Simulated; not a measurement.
# Re4Co4B4, r2SCAN +U: a self-consistent calculation at fixed positions

Program: an electronic-structure code (development build), plane waves with its own PAW datasets. The cell is strained, with displaced atoms. It was generated, and needn't be a real material.

## Input

Lengths are in Å, energies in eV and positions fractional. Keys for the starting density, mixing and convergence are left out.

```yaml
crystal:
  lattice:
    - [5.554787, 0.006378, -0.003976]
    - [0.003637, 3.165648, 0.004304]
    - [-0.004614, 0.008757, 6.428881]
  atoms:
    - { symbol: Re, position: [0.020163, 0.192209, 0.179189] }
    - { symbol: Re, position: [0.4883, 0.793713, 0.672859] }
    - { symbol: Re, position: [0.494949, 0.254485, 0.361174] }
    - { symbol: Re, position: [0.925215, 0.741367, 0.804929] }
    - { symbol: Co, position: [0.152773, 0.198611, 0.550616] }
    - { symbol: Co, position: [0.393215, 0.778131, 0.075953] }
    - { symbol: Co, position: [0.646964, 0.236121, 0.913811] }
    - { symbol: Co, position: [0.834317, 0.741394, 0.41206] }
    - { symbol: B, position: [0.796403, 0.256318, 0.652168] }
    - { symbol: B, position: [0.733277, 0.78545, 0.111361] }
    - { symbol: B, position: [0.221417, 0.216675, 0.906888] }
    - { symbol: B, position: [0.19683, 0.71536, 0.399786] }
kpoints:
  mp_grid: { grid: [3, 6, 3], shift: [0.0, 0.5, 0.5] }
magnetization:
  spin_polarized: false
scf:
  occupations: { method: fermi_dirac, width: 0.0372 }
  lower_state_search: "off"
hamiltonian:
  pseudopotentials: { kind: paw }
  xc: r2scan
  hubbard:
    projectors: atomic
    sites: [{ species: Co, l: d, u: 6.67, j: 0.86 }]
basis:
  ecutwfc: 500
```

## Result

- Free energy: -64657.5338 eV per cell, -5388.1278 eV per atom (its zero depends on the PAW datasets)
- Energy extrapolated to zero smearing: -64657.5148 eV per cell
- Valence electrons: 140
- k-points at the start of the run: 27
- Spin: not polarised

Electrons near each atom are the smooth valence density's integral over a sphere (radii in Å: Re 1.40, Co 1.39, B 1.15). The spheres may overlap, only waves up to 11 Å⁻¹ are summed, and the values aren't ionic charges.

| Atom | Electrons |
|---|---|
| Re 1 | 14.20 |
| Re 2 | 14.26 |
| Re 3 | 14.24 |
| Re 4 | 14.55 |
| Co 5 | 18.48 |
| Co 6 | 17.89 |
| Co 7 | 18.57 |
| Co 8 | 18.20 |
| B 9 | 3.89 |
| B 10 | 3.49 |
| B 11 | 3.11 |
| B 12 | 3.62 |

Eigenvalues of the Hubbard occupation matrices (for one spin):

- Co 5 3d: 0.81 0.85 0.86 0.87 0.89
- Co 6 3d: 0.76 0.83 0.85 0.90 0.92
- Co 7 3d: 0.78 0.81 0.85 0.91 0.92
- Co 8 3d: 0.79 0.82 0.86 0.87 0.92

Long-wave Fourier components of the smooth valence density, as its integral over the cell times exp(-iG·r), in electrons:

| h k l | d, Å | Re | Im |
|---|---|---|---|
| 0 0 1 | 6.429 | -4.75 | -0.08 |
| 1 0 0 | 5.555 | -4.49 | 6.25 |
| 1 0 -1 | 4.206 | -6.98 | 6.55 |
| 1 0 1 | 4.200 | -18.3 | 2.56 |
| 0 0 2 | 3.214 | 12.3 | 4.93 |
| 0 1 0 | 3.166 | 12.0 | 0.71 |
| 0 1 1 | 2.843 | -0.30 | 1.93 |
| 0 1 -1 | 2.837 | 1.54 | 1.21 |
| 1 0 -2 | 2.784 | 24.0 | -6.28 |
| 1 0 2 | 2.780 | -33.8 | -5.71 |
| 2 0 0 | 2.777 | 11.6 | 4.39 |
| 1 1 0 | 2.753 | -6.98 | -7.52 |
| 1 -1 0 | 2.748 | 6.83 | -1.85 |
| 2 0 -1 | 2.551 | -7.18 | 4.96 |

This state isn't known to be the ground state.
